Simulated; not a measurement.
# Eu6P8, PBE: a self-consistent calculation at fixed positions

Program: an electronic-structure code (development build), plane waves with its own PAW datasets. The cell is strained, with displaced atoms. It was generated, and needn't be a real material.

## Input

Lengths are in Å, energies in eV and positions fractional. Keys for the starting density, mixing and convergence are left out.

```yaml
crystal:
  lattice:
    - [-7.220737, 0.102823, 2.702987]
    - [0.080414, 0.096419, 5.602876]
    - [-0.026204, 8.587063, 2.944982]
  atoms:
    - { symbol: Eu, position: [0.496767, 0.178106, 0.159526] }
    - { symbol: Eu, position: [0.493278, 0.826211, 0.829796] }
    - { symbol: Eu, position: [0.981057, 0.903594, 0.670477] }
    - { symbol: Eu, position: [0.984375, 0.586067, 0.352515] }
    - { symbol: P, position: [0.83272, 0.835256, 0.995661] }
    - { symbol: P, position: [0.156793, 0.667416, 0.010762] }
    - { symbol: P, position: [0.680746, 0.900308, 0.501361] }
    - { symbol: P, position: [0.336836, 0.076653, 0.489895] }
    - { symbol: P, position: [0.319705, 0.403082, 0.841035] }
    - { symbol: P, position: [0.708472, 0.587416, 0.153535] }
    - { symbol: P, position: [0.184719, 0.99054, 0.343856] }
    - { symbol: P, position: [0.824362, 0.497966, 0.643993] }
    - { symbol: Eu, position: [0.992425, 0.236041, 0.990778] }
    - { symbol: Eu, position: [0.48639, 0.512251, 0.499862] }
kpoints:
  mp_grid: { grid: [3, 4, 2], shift: [0.0, 0.0, 0.5] }
magnetization:
  spin_polarized: false
scf:
  occupations: { method: fermi_dirac }
  lower_state_search: "off"
hamiltonian:
  pseudopotentials: { kind: paw }
  xc: pbe
basis:
  ecutwfc: 420
```

## Result

- Free energy: -58618.9568 eV per cell, -4187.0683 eV per atom (its zero depends on the PAW datasets)
- Energy extrapolated to zero smearing: -58616.4321 eV per cell
- Valence electrons: 142
- k-points at the start of the run: 12
- Spin: not polarised

Electrons near each atom are the smooth valence density's integral over a sphere (radii in Å: Eu 1.40, P 1.39). The spheres may overlap, only waves up to 11 Å⁻¹ are summed, and the values aren't ionic charges.

| Atom | Electrons |
|---|---|
| Eu 1 | 14.72 |
| Eu 2 | 14.71 |
| Eu 3 | 14.74 |
| Eu 4 | 14.77 |
| P 5 | 4.89 |
| P 6 | 4.53 |
| P 7 | 4.69 |
| P 8 | 4.69 |
| P 9 | 4.44 |
| P 10 | 4.77 |
| P 11 | 4.62 |
| P 12 | 4.68 |
| Eu 13 | 14.75 |
| Eu 14 | 14.74 |

Long-wave Fourier components of the smooth valence density, as its integral over the cell times exp(-iG·r), in electrons:

| h k l | d, Å | Re | Im |
|---|---|---|---|
| 0 0 1 | 8.534 | -1.27 | 2.13 |
| 1 0 0 | 7.258 | 1.08 | 2.24 |
| 1 0 1 | 5.573 | 2.44 | 0.70 |
| 1 0 -1 | 5.486 | 3.02 | -1.17 |
| 0 1 1 | 5.077 | -4.24 | -3.83 |
| 1 1 1 | 5.005 | 2.32 | 5.99 |
| 0 1 0 | 5.002 | -0.59 | 8.49 |
| 1 1 0 | 4.902 | -6.30 | 1.06 |
| 0 0 2 | 4.267 | 10.5 | 2.02 |
| 0 1 2 | 3.920 | -26.2 | -23.7 |
| 1 1 2 | 3.902 | 28.6 | -24.1 |
| 0 1 -1 | 3.818 | 27.8 | -28.0 |
| 1 1 -1 | 3.759 | -20.2 | -24.4 |
| 1 0 2 | 3.704 | 10.9 | 2.18 |

This state isn't known to be the ground state.
